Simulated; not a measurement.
# Fe4Sb4Se4, PBE: a self-consistent calculation at fixed positions

Program: an electronic-structure code (development build), plane waves with its own PAW datasets. The cell is disordered. It was generated, and needn't be a real material.

## Input

Lengths are in Å, energies in eV and positions fractional. Keys for the starting density, mixing and convergence are left out.

```yaml
crystal:
  lattice:
    - [5.834595, -0.377434, 0.213368]
    - [-0.501407, 5.66352, 0.963597]
    - [0.744453, 0.223806, 7.06271]
  atoms:
    - { symbol: Fe, position: [0.494115, 0.852311, 0.495316] }
    - { symbol: Fe, position: [0.194972, 0.355922, 0.498267] }
    - { symbol: Fe, position: [0.970979, 0.452079, 0.178991] }
    - { symbol: Fe, position: [0.351991, 0.139891, 0.213681] }
    - { symbol: Sb, position: [0.894885, 0.956466, 0.217293] }
    - { symbol: Sb, position: [0.470304, 0.564551, 0.853367] }
    - { symbol: Sb, position: [0.217712, 0.10949, 0.864503] }
    - { symbol: Sb, position: [0.762236, 0.499724, 0.529752] }
    - { symbol: Se, position: [0.904753, 0.911679, 0.676475] }
    - { symbol: Se, position: [0.021803, 0.507151, 0.805674] }
    - { symbol: Se, position: [0.541987, 0.580874, 0.213955] }
    - { symbol: Se, position: [0.61282, 0.976039, 0.955932] }
kpoints:
  mp_grid: { grid: [3, 3, 3], shift: [0.5, 0.0, 0.0] }
magnetization:
  spin_polarized: false
scf:
  occupations: { method: fermi_dirac }
  lower_state_search: "off"
hamiltonian:
  pseudopotentials: { kind: paw }
  xc: pbe
basis:
  ecutwfc: 420
```

## Result

- Free energy: -65723.9058 eV per cell, -5476.9921 eV per atom (its zero depends on the PAW datasets)
- Energy extrapolated to zero smearing: -65723.5714 eV per cell
- Valence electrons: 188
- k-points at the start of the run: 14
- Spin: not polarised

Electrons near each atom are the smooth valence density's integral over a sphere (radii in Å: Fe 1.40, Sb 1.40, Se 1.40). The spheres may overlap, only waves up to 11 Å⁻¹ are summed, and the values aren't ionic charges.

| Atom | Electrons |
|---|---|
| Fe 1 | 15.34 |
| Fe 2 | 15.40 |
| Fe 3 | 15.36 |
| Fe 4 | 15.45 |
| Sb 5 | 13.20 |
| Sb 6 | 13.27 |
| Sb 7 | 13.29 |
| Sb 8 | 13.23 |
| Se 9 | 15.14 |
| Se 10 | 15.21 |
| Se 11 | 15.16 |
| Se 12 | 15.27 |

Long-wave Fourier components of the smooth valence density, as its integral over the cell times exp(-iG·r), in electrons:

| h k l | d, Å | Re | Im |
|---|---|---|---|
| 0 0 1 | 6.877 | 2.29 | -1.96 |
| 1 0 0 | 5.705 | -1.55 | 1.46 |
| 0 1 0 | 5.577 | -7.51 | 2.14 |
| 0 1 1 | 4.866 | 0.48 | -4.64 |
| 1 0 1 | 4.812 | -1.89 | 10.4 |
| 1 -1 0 | 4.390 | 20.4 | 17.4 |
| 1 0 -1 | 4.063 | -6.01 | -12.7 |
| 0 1 -1 | 3.942 | 18.8 | -6.13 |
| 1 -1 -1 | 3.762 | 0.47 | -0.82 |
| 1 1 0 | 3.679 | -41.1 | -15.0 |
| 1 1 1 | 3.645 | -7.50 | 11.1 |
| 1 -1 1 | 3.642 | -10.3 | -5.23 |
| 0 0 2 | 3.438 | -14.7 | -3.01 |
| 0 1 2 | 3.251 | 7.97 | 0.27 |

This state isn't known to be the ground state.
